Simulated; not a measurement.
# ZrSe12, a composed functional: a self-consistent calculation at fixed positions

Program: an electronic-structure code (development build), plane waves with its own PAW datasets. The cell is a known structure type with other elements put in, at an estimated volume. It was generated, and needn't be a real material.

## Input

Lengths are in Å, energies in eV and positions fractional. Keys for the starting density, mixing and convergence are left out.

```yaml
crystal:
  lattice:
    - [0.0, 5.548305, 5.548305]
    - [5.548305, 0.0, 5.548305]
    - [5.548305, 5.548305, 0.0]
  atoms:
    - { symbol: Zr, position: [0.0, 0.0, 0.0] }
    - { symbol: Se, position: [0.83964, 0.5, 0.5] }
    - { symbol: Se, position: [0.83964, 0.5, 0.16036] }
    - { symbol: Se, position: [0.5, 0.83964, 0.16036] }
    - { symbol: Se, position: [0.5, 0.83964, 0.5] }
    - { symbol: Se, position: [0.16036, 0.5, 0.5] }
    - { symbol: Se, position: [0.5, 0.16036, 0.5] }
    - { symbol: Se, position: [0.5, 0.16036, 0.83964] }
    - { symbol: Se, position: [0.16036, 0.5, 0.83964] }
    - { symbol: Se, position: [0.16036, 0.83964, 0.5] }
    - { symbol: Se, position: [0.5, 0.5, 0.83964] }
    - { symbol: Se, position: [0.5, 0.5, 0.16036] }
    - { symbol: Se, position: [0.83964, 0.16036, 0.5] }
kpoints:
  mp_grid: { grid: [3, 3, 3], shift: [0.0, 0.0, 0.0] }
magnetization:
  spin_polarized: false
scf:
  occupations: { method: fermi_dirac, width: 0.1444 }
  lower_state_search: "off"
hamiltonian:
  pseudopotentials: { kind: paw }
  xc: { exchange: { rpbe: 0.62, pbe: 0.38 }, correlation: lda }
basis:
  ecutwfc: 420
```

## Result

- Free energy: -70350.9725 eV per cell, -5411.6133 eV per atom (its zero depends on the PAW datasets)
- Energy extrapolated to zero smearing: -70350.3208 eV per cell
- Valence electrons: 204
- k-points at the start of the run: 4
- Spin: not polarised

Electrons near each atom are the smooth valence density's integral over a sphere (radii in Å: Zr 1.40, Se 1.40). The spheres may overlap, only waves up to 11 Å⁻¹ are summed, and the values aren't ionic charges.

| Atom | Electrons |
|---|---|
| Zr 1 | 9.74 |
| Se 2 | 14.99 |
| Se 3 | 14.99 |
| Se 4 | 14.99 |
| Se 5 | 14.99 |
| Se 6 | 14.99 |
| Se 7 | 14.99 |
| Se 8 | 14.99 |
| Se 9 | 14.99 |
| Se 10 | 14.99 |
| Se 11 | 14.99 |
| Se 12 | 14.99 |
| Se 13 | 14.99 |

Long-wave Fourier components of the smooth valence density, as its integral over the cell times exp(-iG·r), in electrons:

| h k l | d, Å | Re | Im |
|---|---|---|---|
| 0 0 1 | 6.407 | -30.7 | 0.00 |
| 0 1 0 | 6.407 | -30.7 | 0.00 |
| 1 0 0 | 6.407 | -30.7 | 0.00 |
| 1 1 1 | 6.407 | -30.7 | 0.00 |
| 0 1 1 | 5.548 | 5.30 | 0.00 |
| 1 0 1 | 5.548 | 5.30 | 0.00 |
| 1 1 0 | 5.548 | 5.30 | 0.00 |
| 0 1 -1 | 3.923 | -31.8 | 0.00 |
| 1 0 -1 | 3.923 | -31.8 | 0.00 |
| 1 1 2 | 3.923 | -31.8 | 0.00 |
| 1 2 1 | 3.923 | -31.8 | 0.00 |
| 1 -1 0 | 3.923 | -31.8 | 0.00 |
| 2 1 1 | 3.923 | -31.8 | 0.00 |
| 0 1 2 | 3.346 | 40.4 | 0.00 |

This state isn't known to be the ground state.
